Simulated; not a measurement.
# OY, LDA: a self-consistent calculation at fixed positions

Program: an electronic-structure code (development build), plane waves with its own PAW datasets. The cell is a known structure type with other elements put in, at an estimated volume. It was generated, and needn't be a real material.

## Input

Lengths are in Å, energies in eV and positions fractional. Keys for the starting density, mixing and convergence are left out.

```yaml
crystal:
  lattice:
    - [0.0, 2.492078, 2.492078]
    - [2.492078, 0.0, 2.492078]
    - [2.492078, 2.492078, 0.0]
  atoms:
    - { symbol: O, position: [0.5, 0.5, 0.5] }
    - { symbol: "Y", position: [0.0, 0.0, 0.0] }
kpoints:
  mp_grid: { grid: [6, 6, 6], shift: [0.0, 0.0, 0.0] }
magnetization:
  spin_polarized: false
scf:
  occupations: { method: fermi_dirac }
  lower_state_search: "off"
hamiltonian:
  pseudopotentials: { kind: paw }
  xc: lda
basis:
  ecutwfc: 420
```

## Result

- Free energy: -4304.0943 eV per cell, -2152.0471 eV per atom (its zero depends on the PAW datasets)
- Energy extrapolated to zero smearing: -4304.0846 eV per cell
- Valence electrons: 17
- k-points at the start of the run: 16
- Spin: not polarised

Electrons near each atom are the smooth valence density's integral over a sphere (radii in Å: O 0.95, Y 1.40). The spheres may overlap, only waves up to 11 Å⁻¹ are summed, and the values aren't ionic charges.

| Atom | Electrons |
|---|---|
| O 1 | 5.59 |
| Y 2 | 8.98 |

Long-wave Fourier components of the smooth valence density, as the integral over the cell of the density times exp(-iG·r), in electrons:

| h k l | d, Å | Re | Im |
|---|---|---|---|
| 0 1 0 | 2.878 | 0.68 | 0.00 |
| 1 0 0 | 2.878 | 0.68 | 0.00 |
| 1 1 1 | 2.878 | 0.68 | 0.00 |
| 0 0 1 | 2.878 | 0.68 | 0.00 |
| 0 1 1 | 2.492 | 8.01 | 0.00 |
| 1 0 1 | 2.492 | 8.01 | 0.00 |
| 1 1 0 | 2.492 | 8.01 | 0.00 |
| 1 -1 0 | 1.762 | 4.52 | 0.00 |
| 0 1 -1 | 1.762 | 4.52 | 0.00 |
| 1 0 -1 | 1.762 | 4.52 | 0.00 |
| 1 2 1 | 1.762 | 4.52 | 0.00 |
| 2 1 1 | 1.762 | 4.52 | 0.00 |
| 1 1 2 | 1.762 | 4.52 | 0.00 |
| 0 2 1 | 1.503 | -0.49 | 0.00 |

This state isn't known to be the ground state.
